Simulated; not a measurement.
# OBi, a composed functional: a self-consistent calculation at fixed positions

Program: an electronic-structure code (development build), plane waves with its own PAW datasets. The cell is a known structure type with other elements put in, at an estimated volume. It was generated, and needn't be a real material.

## Input

Lengths are in Å, energies in eV and positions fractional. Keys for the starting density, mixing and convergence are left out.

```yaml
crystal:
  lattice:
    - [0.0, 0.0, 3.766019]
    - [3.536384, 0.0, 0.0]
    - [1.768192, 2.951081, -1.883009]
  atoms:
    - { symbol: O, position: [0.67, 0.5, 0.0] }
    - { symbol: Bi, position: [0.0, 0.0, 0.0] }
kpoints:
  mp_grid: { grid: [6, 6, 6], shift: [0.0, 0.0, 0.0] }
magnetization:
  spin_polarized: false
scf:
  occupations: { method: fermi_dirac, width: 0.0287 }
  lower_state_search: "off"
hamiltonian:
  pseudopotentials: { kind: paw }
  xc: { exchange: r2scan, correlation: pbe }
basis:
  ecutwfc: 500
```

## Result

- Free energy: -12976.0508 eV per cell, -6488.0254 eV per atom (its zero depends on the PAW datasets)
- Energy extrapolated to zero smearing: -12976.0489 eV per cell
- Valence electrons: 21
- k-points at the start of the run: 46
- Spin: not polarised

Electrons near each atom are the smooth valence density's integral over a sphere (radii in Å: O 0.95, Bi 1.40). The spheres may overlap, only waves up to 11 Å⁻¹ are summed, and the values aren't ionic charges.

| Atom | Electrons |
|---|---|
| O 1 | 5.64 |
| Bi 2 | 12.73 |

Long-wave Fourier components of the smooth valence density, as its integral over the cell times exp(-iG·r), in electrons:

| h k l | d, Å | Re | Im |
|---|---|---|---|
| 1 0 0 | 3.175 | 6.03 | 4.00 |
| 1 0 -1 | 3.175 | 6.03 | 4.00 |
| 0 1 0 | 3.034 | 3.40 | 0.00 |
| 0 1 1 | 3.034 | 3.40 | 0.00 |
| 0 0 1 | 2.951 | 12.1 | 0.00 |
| 1 -1 -1 | 2.578 | 8.59 | -3.64 |
| 1 1 0 | 2.578 | 8.59 | -3.64 |
| 1 1 1 | 1.942 | 5.59 | -2.54 |
| 1 -1 0 | 1.942 | 5.59 | -2.54 |
| 1 1 -1 | 1.942 | 5.59 | -2.54 |
| 1 -1 -2 | 1.942 | 5.59 | -2.54 |
| 2 0 -1 | 1.883 | 2.49 | -2.30 |
| 0 2 1 | 1.768 | 5.93 | 0.00 |
| 1 0 1 | 1.744 | 2.24 | 2.08 |

This state isn't known to be the ground state.
